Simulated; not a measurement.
# Mn2, revPBE with spin-orbit coupling: a self-consistent calculation at fixed positions

Program: an electronic-structure code (development build), plane waves with its own PAW datasets. The cell is a known structure type with other elements put in, at an estimated volume. It was generated, and needn't be a real material.

## Input

Lengths are in Å, energies in eV and positions fractional. Keys for the starting density, mixing and convergence are left out.

```yaml
crystal:
  lattice:
    - [3.70320304, 1.65402779, 1.92495457]
    - [1.8168294, 3.5436723, 1.94615227]
    - [1.73619837, 1.7142426, 3.76356354]
  atoms:
    - { symbol: Mn, position: [0.016602601, 0.988983208, 0.987996893], spin: 2.62, spin_axis: [0.83221, -0.51869, -0.19594] }
    - { symbol: Mn, position: [0.517094556, 0.4871727, 0.496574367], spin: 2.62, spin_axis: [0.73422, 0.36233, 0.57415] }
kpoints:
  mp_grid: { grid: [8, 8, 8], shift: [0.5, 0.5, 0.0] }
magnetization:
  noncollinear: true
  spin_orbit: true
scf:
  occupations: { method: gaussian, width: 0.0372 }
hamiltonian:
  pseudopotentials: { kind: paw_fr }
  xc: revpbe
basis:
  ecutwfc: 420
```

## Result

The moments were held by a constraint that the input above leaves out: spin_locking {"lock_directions": true}.

- Free energy: -7804.0468 eV per cell, -3902.0234 eV per atom (its zero depends on the PAW datasets)
- Energy extrapolated to zero smearing: -7804.0459 eV per cell
- Valence electrons: 30
- k-points at the start of the run: 512
- Spin: spinor wavefunctions
- Total spin moment of the cell: about (2.4, -0.2, 0.6) μB

Electrons near each atom are the smooth valence density's integral over a sphere (radii in Å: Mn 1.40). The spheres may overlap, only waves up to 11 Å⁻¹ are summed, and the values aren't ionic charges. The spin moments are the program's own, under a smooth weight round each atom that overlaps its neighbours', so an atom can show some of a neighbour's spin and they needn't add up to the total.

| Atom | Electrons | Spin moment (x, y, z), μB |
|---|---|---|
| Mn 1 | 14.70 | 1.22, -0.74, -0.27 |
| Mn 2 | 14.70 | 1.09, 0.52, 0.83 |

Long-wave Fourier components of the smooth valence density, as its integral over the cell times exp(-iG·r), in electrons:

| h k l | d, Å | Re | Im |
|---|---|---|---|
| 1 1 1 | 4.199 | -0.01 | 0.56 |
| 1 0 0 | 2.313 | 0.00 | 0.03 |
| 0 0 1 | 2.241 | -0.02 | 0.45 |
| 0 1 0 | 2.209 | 0.01 | -0.09 |
| 0 1 1 | 2.199 | 16.2 | 2.01 |
| 1 0 1 | 2.134 | 15.8 | -0.91 |
| 1 1 0 | 2.126 | 15.8 | -0.49 |
| 2 2 2 | 2.099 | 15.5 | 0.55 |
| 2 1 1 | 1.888 | 13.9 | -1.23 |
| 1 1 2 | 1.855 | 13.7 | 0.90 |
| 1 2 1 | 1.815 | 13.3 | 1.23 |
| 1 2 2 | 1.714 | -0.08 | 0.55 |
| 2 1 2 | 1.696 | 0.02 | 0.63 |
| 2 2 1 | 1.674 | 0.00 | 0.23 |
